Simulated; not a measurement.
# Sr4N7Si4, r2SCAN: a self-consistent calculation at fixed positions

Program: an electronic-structure code (development build), plane waves with its own PAW datasets. The cell is a crystal's, with a point defect. It was generated, and needn't be a real material.

## Input

Lengths are in Å, energies in eV and positions fractional. Keys for the starting density, mixing and convergence are left out.

```yaml
crystal:
  lattice:
    - [5.879016, 0.025494, -0.010027]
    - [0.031205, 7.083639, -0.048925]
    - [-2.167269, -0.043089, 4.913974]
  atoms:
    - { symbol: Sr, position: [0.33009, 0.569748, 0.168517] }
    - { symbol: Sr, position: [0.672107, 0.061971, 0.345091] }
    - { symbol: Sr, position: [0.65329, 0.434245, 0.827016] }
    - { symbol: Sr, position: [0.322407, 0.934397, 0.657163] }
    - { symbol: "N", position: [0.784801, 0.090108, 0.90051] }
    - { symbol: "N", position: [0.771596, 0.401144, 0.403022] }
    - { symbol: "N", position: [0.225658, 0.903132, 0.08361] }
    - { symbol: Si, position: [0.114844, 0.139964, 0.073025] }
    - { symbol: Si, position: [0.906715, 0.627191, 0.446298] }
    - { symbol: Si, position: [0.9032, 0.859047, 0.929158] }
    - { symbol: Si, position: [0.114119, 0.351464, 0.573837] }
    - { symbol: "N", position: [0.222038, 0.225301, 0.38782] }
    - { symbol: "N", position: [0.794713, 0.717105, 0.115184] }
    - { symbol: "N", position: [0.779908, 0.771547, 0.645354] }
    - { symbol: "N", position: [0.225159, 0.27506, 0.883294] }
kpoints:
  mp_grid: { grid: [4, 3, 4], shift: [0.0, 0.5, 0.0] }
magnetization:
  spin_polarized: false
scf:
  occupations: { method: fermi_dirac, width: 0.021 }
  lower_state_search: "off"
hamiltonian:
  pseudopotentials: { kind: paw }
  xc: r2scan
basis:
  ecutwfc: 500
```

## Result

- Free energy: -19485.4897 eV per cell, -1299.0326 eV per atom (its zero depends on the PAW datasets)
- Energy extrapolated to zero smearing: -19485.4853 eV per cell
- Valence electrons: 91
- k-points at the start of the run: 26
- Spin: not polarised

Electrons near each atom are the smooth valence density's integral over a sphere (radii in Å: Sr 1.40, N 1.02, Si 1.40). The spheres may overlap, only waves up to 11 Å⁻¹ are summed, and the values aren't ionic charges.

| Atom | Electrons |
|---|---|
| Sr 1 | 8.17 |
| Sr 2 | 8.15 |
| Sr 3 | 8.20 |
| Sr 4 | 8.16 |
| N 5 | 5.14 |
| N 6 | 5.10 |
| N 7 | 5.19 |
| Si 8 | 5.94 |
| Si 9 | 5.02 |
| Si 10 | 6.66 |
| Si 11 | 5.68 |
| N 12 | 5.33 |
| N 13 | 5.16 |
| N 14 | 5.31 |
| N 15 | 5.29 |

Long-wave Fourier components of the smooth valence density, as its integral over the cell times exp(-iG·r), in electrons:

| h k l | d, Å | Re | Im |
|---|---|---|---|
| 0 1 0 | 7.083 | 3.73 | -2.49 |
| 1 0 0 | 5.375 | -0.56 | 3.39 |
| 0 0 1 | 4.910 | 3.09 | -1.01 |
| 1 0 -1 | 4.693 | 3.99 | -2.97 |
| 1 1 0 | 4.287 | -2.76 | -2.97 |
| 1 -1 0 | 4.277 | 5.52 | -3.96 |
| 0 1 -1 | 4.061 | -1.53 | 0.83 |
| 0 1 1 | 4.010 | 0.44 | 5.18 |
| 1 1 -1 | 3.940 | 3.63 | 4.29 |
| 1 -1 -1 | 3.885 | 0.81 | -1.37 |
| 0 2 0 | 3.542 | 3.26 | 3.32 |
| 1 0 1 | 3.060 | -1.50 | -3.21 |
| 1 2 0 | 2.961 | -5.11 | 1.37 |
| 1 -2 0 | 2.954 | -12.0 | 1.97 |

This state isn't known to be the ground state.
